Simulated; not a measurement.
# BrV3Ba2, PBE: a self-consistent calculation at fixed positions

Program: an electronic-structure code (development build), plane waves with its own PAW datasets. The cell is disordered. It was generated, and needn't be a real material.

## Input

Lengths are in Å, energies in eV and positions fractional. Keys for the starting density, mixing and convergence are left out.

```yaml
crystal:
  lattice:
    - [5.139554, 0.226253, -0.055978]
    - [-0.323435, 6.008787, -0.551903]
    - [0.388008, -0.109434, 5.105052]
  atoms:
    - { symbol: Br, position: [0.822013, 0.472048, 0.716663] }
    - { symbol: V, position: [0.232789, 0.997556, 0.759165] }
    - { symbol: V, position: [0.876921, 0.790339, 0.434374] }
    - { symbol: V, position: [0.35001, 0.37866, 0.560214] }
    - { symbol: Ba, position: [0.727237, 0.156803, 0.098367] }
    - { symbol: Ba, position: [0.397308, 0.6549, 0.103537] }
kpoints:
  mp_grid: { grid: [4, 3, 4], shift: [0.0, 0.0, 0.5] }
magnetization:
  spin_polarized: false
scf:
  occupations: { method: fermi_dirac }
  lower_state_search: "off"
hamiltonian:
  pseudopotentials: { kind: paw }
  xc: pbe
basis:
  ecutwfc: 420
```

## Result

- Free energy: -23412.2143 eV per cell, -3902.0357 eV per atom (its zero depends on the PAW datasets)
- Energy extrapolated to zero smearing: -23412.0050 eV per cell
- Valence electrons: 66
- k-points at the start of the run: 24
- Spin: not polarised

Electrons near each atom are the smooth valence density's integral over a sphere (radii in Å: Br 1.40, V 1.40, Ba 1.40). The spheres may overlap, only waves up to 11 Å⁻¹ are summed, and the values aren't ionic charges.

| Atom | Electrons |
|---|---|
| Br 1 | 6.22 |
| V 2 | 11.84 |
| V 3 | 11.87 |
| V 4 | 11.90 |
| Ba 5 | 7.52 |
| Ba 6 | 7.57 |

Long-wave Fourier components of the smooth valence density, as its integral over the cell times exp(-iG·r), in electrons:

| h k l | d, Å | Re | Im |
|---|---|---|---|
| 0 1 0 | 6.002 | 0.59 | 2.32 |
| 1 0 0 | 5.134 | -1.49 | -5.03 |
| 0 0 1 | 5.076 | -9.99 | 7.73 |
| 0 1 -1 | 4.119 | -1.37 | -4.79 |
| 1 -1 0 | 3.904 | 11.8 | -9.18 |
| 1 1 0 | 3.899 | 2.54 | 6.34 |
| 1 0 1 | 3.730 | 7.62 | 2.04 |
| 0 1 1 | 3.671 | 12.0 | 0.16 |
| 1 0 -1 | 3.501 | -16.7 | 1.00 |
| 1 -1 1 | 3.298 | -5.29 | 8.71 |
| 1 1 -1 | 3.134 | -1.61 | -11.3 |
| 1 1 1 | 3.052 | 21.3 | -15.3 |
| 0 2 0 | 3.001 | 1.33 | 7.26 |
| 1 -1 -1 | 2.925 | -26.6 | 5.02 |

This state isn't known to be the ground state.
